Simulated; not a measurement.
# Sn3YbC2Cl2O4Pb2, PBE: a self-consistent calculation at fixed positions

Program: an electronic-structure code (development build), plane waves with its own PAW datasets. The cell is a stack of two films. It was generated, and needn't be a real material.

## Input

Lengths are in Å, energies in eV and positions fractional. Keys for the starting density, mixing and convergence are left out.

```yaml
crystal:
  lattice:
    - [4.650258, 0.077604, -0.02083]
    - [0.103675, 4.375278, -0.035607]
    - [-0.066769, -0.113765, 14.148659]
  atoms:
    - { symbol: Sn, position: [0.089102, 0.689618, 0.084482] }
    - { symbol: Sn, position: [0.079544, 0.195503, 0.272612] }
    - { symbol: Sn, position: [0.598283, 0.170425, 0.084504] }
    - { symbol: Yb, position: [0.583102, 0.687876, 0.272609] }
    - { symbol: C, position: [0.564122, 0.613818, 0.660741] }
    - { symbol: C, position: [0.262749, 0.8645, 0.6669] }
    - { symbol: Cl, position: [0.244338, 0.57633, 0.893327] }
    - { symbol: Cl, position: [0.595699, 0.910306, 0.43407] }
    - { symbol: O, position: [0.717851, 0.578175, 0.730322] }
    - { symbol: O, position: [0.575934, 0.432751, 0.599704] }
    - { symbol: O, position: [0.115209, 0.901278, 0.596476] }
    - { symbol: O, position: [0.259213, 0.055049, 0.736193] }
    - { symbol: Pb, position: [0.729868, 0.0586, 0.833404] }
    - { symbol: Pb, position: [0.109501, 0.443407, 0.497504] }
kpoints:
  mp_grid: { grid: [4, 4, 2], shift: [0.5, 0.5, 0.0] }
magnetization:
  spin_polarized: false
scf:
  occupations: { method: fermi_dirac }
  lower_state_search: "off"
hamiltonian:
  pseudopotentials: { kind: paw }
  xc: pbe
basis:
  ecutwfc: 420
```

## Result

- Free energy: -60611.7336 eV per cell, -4329.4095 eV per atom (its zero depends on the PAW datasets)
- Energy extrapolated to zero smearing: -60611.6413 eV per cell
- Valence electrons: 140
- k-points at the start of the run: 16
- Spin: not polarised

Electrons near each atom are the smooth valence density's integral over a sphere (radii in Å: Sn 1.40, Yb 1.40, C 1.06, Cl 1.28, O 0.95, Pb 1.40). The spheres may overlap, only waves up to 11 Å⁻¹ are summed, and the values aren't ionic charges.

| Atom | Electrons |
|---|---|
| Sn 1 | 12.12 |
| Sn 2 | 12.25 |
| Sn 3 | 12.14 |
| Yb 4 | 22.09 |
| C 5 | 6.05 |
| C 6 | 5.54 |
| Cl 7 | 6.17 |
| Cl 8 | 6.26 |
| O 9 | 6.02 |
| O 10 | 6.11 |
| O 11 | 6.02 |
| O 12 | 5.90 |
| Pb 13 | 11.71 |
| Pb 14 | 11.78 |

Long-wave Fourier components of the smooth valence density, as its integral over the cell times exp(-iG·r), in electrons:

| h k l | d, Å | Re | Im |
|---|---|---|---|
| 0 0 1 | 14.147 | -4.32 | -12.2 |
| 0 0 2 | 7.073 | -20.0 | -9.90 |
| 0 0 3 | 4.716 | -0.14 | 6.24 |
| 1 0 0 | 4.647 | -10.0 | 3.60 |
| 1 0 -1 | 4.426 | -3.63 | 2.22 |
| 1 0 1 | 4.404 | 2.08 | 9.67 |
| 0 1 0 | 4.372 | -3.55 | 12.3 |
| 0 1 -1 | 4.196 | 2.19 | -9.10 |
| 0 1 1 | 4.159 | 14.9 | 3.90 |
| 1 0 -2 | 3.899 | 22.7 | -10.9 |
| 1 0 2 | 3.868 | 6.95 | -15.5 |
| 0 1 -2 | 3.746 | -8.68 | -13.7 |
| 0 1 2 | 3.693 | -5.51 | -3.79 |
| 0 0 4 | 3.537 | 11.9 | -29.2 |

This state isn't known to be the ground state.
